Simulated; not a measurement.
# Sn2ZnLaNa5, r2SCAN: a self-consistent calculation at fixed positions

Program: an electronic-structure code (development build), plane waves with its own PAW datasets. The cell is a crystal's, with a point defect. It was generated, and needn't be a real material.

## Input

Lengths are in Å, energies in eV and positions fractional. Keys for the starting density, mixing and convergence are left out.

```yaml
crystal:
  lattice:
    - [0.053218, 5.414318, 0.064968]
    - [4.997762, -2.658169, -0.176483]
    - [1.567755, -0.09677, -9.338335]
  atoms:
    - { symbol: Sn, position: [0.158439, 0.296374, 0.752779] }
    - { symbol: Sn, position: [0.861375, 0.711294, 0.244698] }
    - { symbol: Zn, position: [9.6e-05, 0.995666, 0.999075] }
    - { symbol: La, position: [0.47274, 0.944152, 0.72606] }
    - { symbol: Na, position: [0.531457, 0.060773, 0.274939] }
    - { symbol: Na, position: [0.290892, 0.581321, 0.070618] }
    - { symbol: Na, position: [0.707044, 0.419027, 0.930041] }
    - { symbol: Na, position: [0.179411, 0.35349, 0.409257] }
    - { symbol: Na, position: [0.824043, 0.647459, 0.593967] }
kpoints:
  mp_grid: { grid: [4, 4, 2], shift: [0.5, 0.0, 0.5] }
magnetization:
  spin_polarized: false
scf:
  occupations: { method: fermi_dirac, width: 0.0148 }
  lower_state_search: "off"
hamiltonian:
  pseudopotentials: { kind: paw }
  xc: r2scan
basis:
  ecutwfc: 500
```

## Result

- Free energy: -29112.0558 eV per cell, -3234.6729 eV per atom (its zero depends on the PAW datasets)
- Energy extrapolated to zero smearing: -29112.0539 eV per cell
- Valence electrons: 96
- k-points at the start of the run: 16
- Spin: not polarised

Electrons near each atom are the smooth valence density's integral over a sphere (radii in Å: Sn 1.40, Zn 1.40, La 1.40, Na 1.40). The spheres may overlap, only waves up to 11 Å⁻¹ are summed, and the values aren't ionic charges.

| Atom | Electrons |
|---|---|
| Sn 1 | 12.42 |
| Sn 2 | 12.29 |
| Zn 3 | 11.28 |
| La 4 | 8.20 |
| Na 5 | 8.25 |
| Na 6 | 8.28 |
| Na 7 | 8.29 |
| Na 8 | 8.23 |
| Na 9 | 8.28 |

Long-wave Fourier components of the smooth valence density, as its integral over the cell times exp(-iG·r), in electrons:

| h k l | d, Å | Re | Im |
|---|---|---|---|
| 0 0 1 | 9.287 | 10.5 | 1.22 |
| 0 1 0 | 4.930 | -4.59 | 0.11 |
| 1 0 0 | 4.793 | 11.8 | -0.64 |
| 0 1 1 | 4.753 | 16.4 | -0.54 |
| 1 -1 0 | 4.698 | 12.7 | -1.04 |
| 0 0 2 | 4.644 | -9.71 | 0.03 |
| 1 -1 -1 | 4.399 | 9.06 | -2.30 |
| 1 0 1 | 4.391 | 9.37 | 0.32 |
| 1 0 -1 | 4.138 | -2.50 | -0.23 |
| 0 1 -1 | 4.042 | -8.13 | 2.38 |
| 1 -1 1 | 4.012 | -1.92 | 1.73 |
| 0 1 2 | 3.765 | 10.2 | 1.63 |
| 1 -1 -2 | 3.508 | 10.3 | 1.34 |
| 1 0 2 | 3.463 | 10.6 | -1.10 |

This state isn't known to be the ground state.
